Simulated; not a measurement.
# W2Hg2O8, r2SCAN: a self-consistent calculation at fixed positions

Program: an electronic-structure code (development build), plane waves with its own PAW datasets. The cell is a known structure type with other elements put in, at an estimated volume. It was generated, and needn't be a real material.

## Input

Lengths are in Å, energies in eV and positions fractional. Keys for the starting density, mixing and convergence are left out.

```yaml
crystal:
  lattice:
    - [5.127375, 0.0, 0.0]
    - [-0.132898, 5.17872, 0.0]
    - [0.0, 0.0, 5.985338]
  atoms:
    - { symbol: W, position: [0.0, 0.25, 0.1784] }
    - { symbol: W, position: [0.0, 0.75, 0.8216] }
    - { symbol: Hg, position: [0.5, 0.75, 0.302] }
    - { symbol: Hg, position: [0.5, 0.25, 0.698] }
    - { symbol: O, position: [0.189, 0.454, 0.901] }
    - { symbol: O, position: [0.811, 0.046, 0.901] }
    - { symbol: O, position: [0.811, 0.546, 0.099] }
    - { symbol: O, position: [0.189, 0.954, 0.099] }
    - { symbol: O, position: [0.25, 0.393, 0.36] }
    - { symbol: O, position: [0.75, 0.107, 0.36] }
    - { symbol: O, position: [0.75, 0.607, 0.64] }
    - { symbol: O, position: [0.25, 0.893, 0.64] }
kpoints:
  mp_grid: { grid: [4, 4, 3], shift: [0.5, 0.0, 0.0] }
magnetization:
  spin_polarized: false
scf:
  occupations: { method: gaussian, width: 0.2375 }
  lower_state_search: "off"
hamiltonian:
  pseudopotentials: { kind: paw }
  xc: r2scan
basis:
  ecutwfc: 500
```

## Result

- Free energy: -52998.0578 eV per cell, -4416.5048 eV per atom (its zero depends on the PAW datasets)
- Energy extrapolated to zero smearing: -52998.0578 eV per cell
- Valence electrons: 116
- k-points at the start of the run: 16
- Spin: not polarised

Electrons near each atom are the smooth valence density's integral over a sphere (radii in Å: W 1.40, Hg 1.40, O 0.95). The spheres may overlap, only waves up to 11 Å⁻¹ are summed, and the values aren't ionic charges.

| Atom | Electrons |
|---|---|
| W 1 | 13.40 |
| W 2 | 13.40 |
| Hg 3 | 18.43 |
| Hg 4 | 18.43 |
| O 5 | 5.78 |
| O 6 | 5.78 |
| O 7 | 5.78 |
| O 8 | 5.78 |
| O 9 | 5.74 |
| O 10 | 5.74 |
| O 11 | 5.74 |
| O 12 | 5.74 |

Long-wave Fourier components of the smooth valence density, as the integral over the cell of the density times exp(-iG·r), in electrons:

| h k l | d, Å | Re | Im |
|---|---|---|---|
| 0 0 1 | 5.985 | 2.64 | 0.00 |
| 1 0 0 | 5.126 | -3.85 | 0.00 |
| 0 1 1 | 3.916 | 5.51 | 0.00 |
| 0 1 -1 | 3.916 | -5.51 | 0.00 |
| 1 0 1 | 3.893 | 23.4 | 0.00 |
| 1 0 -1 | 3.893 | 23.4 | 0.00 |
| 1 -1 1 | 3.142 | 38.2 | 0.00 |
| 1 -1 -1 | 3.142 | -38.2 | 0.00 |
| 1 1 1 | 3.083 | -34.6 | 0.00 |
| 1 1 -1 | 3.083 | 34.6 | 0.00 |
| 0 0 2 | 2.993 | -26.3 | 0.00 |
| 0 1 2 | 2.591 | -8.51 | 0.00 |
| 0 1 -2 | 2.591 | 8.51 | 0.00 |
| 0 2 0 | 2.589 | -16.7 | 0.00 |

This state isn't known to be the ground state.
